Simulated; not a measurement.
# Ag2LuIn, r2SCAN: a self-consistent calculation at fixed positions

Program: an electronic-structure code (development build), plane waves with its own PAW datasets. The cell is a known structure type with other elements put in, then strained and with its atoms displaced. It was generated, and needn't be a real material.

## Input

Lengths are in Å, energies in eV and positions fractional. Keys for the starting density, mixing and convergence are left out.

```yaml
crystal:
  lattice:
    - [0.011492, 3.466356, 3.528363]
    - [3.523758, -0.013735, 3.55359]
    - [3.495535, 3.463361, 0.014487]
  atoms:
    - { symbol: Ag, position: [0.219272, 0.241981, 0.242705] }
    - { symbol: Ag, position: [0.732287, 0.788179, 0.7236] }
    - { symbol: Lu, position: [0.980105, 0.976526, 0.985338] }
    - { symbol: In, position: [0.558095, 0.543466, 0.470208] }
kpoints:
  mp_grid: { grid: [5, 5, 5], shift: [0.0, 0.0, 0.5] }
magnetization:
  spin_polarized: false
scf:
  occupations: { method: fermi_dirac }
  lower_state_search: "off"
hamiltonian:
  pseudopotentials: { kind: paw }
  xc: r2scan
basis:
  ecutwfc: 500
```

## Result

- Free energy: -35564.2520 eV per cell, -8891.0630 eV per atom (its zero depends on the PAW datasets)
- Energy extrapolated to zero smearing: -35564.2300 eV per cell
- Valence electrons: 76
- k-points at the start of the run: 63
- Spin: not polarised

Electrons near each atom are the smooth valence density's integral over a sphere (radii in Å: Ag 1.40, Lu 1.40, In 1.40). The spheres may overlap, only waves up to 11 Å⁻¹ are summed, and the values aren't ionic charges.

| Atom | Electrons |
|---|---|
| Ag 1 | 18.15 |
| Ag 2 | 18.14 |
| Lu 3 | 22.81 |
| In 4 | 11.53 |

Long-wave Fourier components of the smooth valence density, as the integral over the cell of the density times exp(-iG·r), in electrons:

| h k l | d, Å | Re | Im |
|---|---|---|---|
| 0 1 0 | 4.071 | 14.8 | 5.07 |
| 1 1 1 | 4.049 | 6.27 | 10.6 |
| 1 0 0 | 4.032 | 12.0 | 6.01 |
| 0 0 1 | 4.027 | 8.64 | -0.12 |
| 1 1 0 | 3.534 | -2.69 | -1.66 |
| 0 1 1 | 3.504 | -1.27 | 3.40 |
| 1 0 1 | 3.472 | -0.45 | -4.62 |
| 1 2 1 | 2.502 | 38.7 | 4.73 |
| 0 1 -1 | 2.480 | 41.2 | -6.10 |
| 1 0 -1 | 2.474 | 41.6 | -1.75 |
| 2 1 1 | 2.473 | 37.6 | 9.13 |
| 1 -1 0 | 2.472 | 41.9 | 4.30 |
| 1 1 2 | 2.460 | 39.9 | 10.7 |
| 1 2 0 | 2.135 | 3.21 | 9.78 |

This state isn't known to be the ground state.
